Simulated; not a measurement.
# Pt4Ba2ZnCd7, a composed functional: a self-consistent calculation at fixed positions

Program: an electronic-structure code (development build), plane waves with its own PAW datasets. The cell is a crystal's, with a point defect. It was generated, and needn't be a real material.

## Input

Lengths are in Å, energies in eV and positions fractional. Keys for the starting density, mixing and convergence are left out.

```yaml
crystal:
  lattice:
    - [8.453112, 0.013021, 0.029585]
    - [0.013021, 8.444821, 0.083781]
    - [0.01577, 0.044657, 4.357924]
  atoms:
    - { symbol: Pt, position: [0.274589, 0.283027, 0.990985] }
    - { symbol: Pt, position: [0.22854, 0.775355, 0.512848] }
    - { symbol: Pt, position: [0.721968, 0.717104, 0.005686] }
    - { symbol: Pt, position: [0.775659, 0.220383, 0.495613] }
    - { symbol: Ba, position: [0.986474, 0.00553, 0.978988] }
    - { symbol: Ba, position: [0.495185, 0.498199, 0.481658] }
    - { symbol: Zn, position: [0.835368, 0.404568, 0.016701] }
    - { symbol: Cd, position: [0.103067, 0.353608, 0.503323] }
    - { symbol: Cd, position: [0.1625, 0.589325, 0.010117] }
    - { symbol: Cd, position: [0.915595, 0.650515, 0.495591] }
    - { symbol: Cd, position: [0.34265, 0.086746, 0.500382] }
    - { symbol: Cd, position: [0.588382, 0.158189, 0.005614] }
    - { symbol: Cd, position: [0.658005, 0.917885, 0.492078] }
    - { symbol: Cd, position: [0.409449, 0.845125, 0.959834] }
kpoints:
  mp_grid: { grid: [2, 2, 4], shift: [0.5, 0.5, 0.0] }
magnetization:
  spin_polarized: false
scf:
  occupations: { method: fermi_dirac }
  lower_state_search: "off"
hamiltonian:
  pseudopotentials: { kind: paw }
  xc:
    exchange: { pbe: { weight: 1.0, kappa: 1.27, mu: 0.147 } }
    correlation: pbe
basis:
  ecutwfc: 420
```

## Result

- Free energy: -122086.9346 eV per cell, -8720.4953 eV per atom (its zero depends on the PAW datasets)
- Energy extrapolated to zero smearing: -122086.8955 eV per cell
- Valence electrons: 244
- k-points at the start of the run: 8
- Spin: not polarised

Electrons near each atom are the smooth valence density's integral over a sphere (radii in Å: Pt 1.40, Ba 1.40, Zn 1.40, Cd 1.40). The spheres may overlap, only waves up to 11 Å⁻¹ are summed, and the values aren't ionic charges.

| Atom | Electrons |
|---|---|
| Pt 1 | 17.00 |
| Pt 2 | 17.00 |
| Pt 3 | 16.91 |
| Pt 4 | 16.95 |
| Ba 5 | 7.37 |
| Ba 6 | 7.38 |
| Zn 7 | 11.12 |
| Cd 8 | 18.85 |
| Cd 9 | 18.86 |
| Cd 10 | 18.79 |
| Cd 11 | 18.83 |
| Cd 12 | 18.83 |
| Cd 13 | 18.83 |
| Cd 14 | 18.87 |

Long-wave Fourier components of the smooth valence density, as its integral over the cell times exp(-iG·r), in electrons:

| h k l | d, Å | Re | Im |
|---|---|---|---|
| 1 0 0 | 8.453 | -6.23 | -7.99 |
| 0 1 0 | 8.444 | 4.47 | 2.92 |
| 1 1 0 | 5.983 | -48.8 | 10.4 |
| 1 -1 0 | 5.965 | -45.7 | 5.05 |
| 0 0 1 | 4.357 | -6.94 | 1.68 |
| 2 0 0 | 4.226 | -40.7 | -5.50 |
| 0 2 0 | 4.222 | -36.1 | -6.25 |
| 0 1 1 | 3.904 | -15.1 | 6.63 |
| 1 0 1 | 3.884 | -13.8 | -5.19 |
| 1 0 -1 | 3.862 | -25.9 | -0.70 |
| 0 1 -1 | 3.841 | -9.34 | -1.86 |
| 2 1 0 | 3.784 | -3.41 | 7.87 |
| 1 2 0 | 3.781 | 8.73 | -5.60 |
| 2 -1 0 | 3.775 | 3.79 | 5.90 |

This state isn't known to be the ground state.
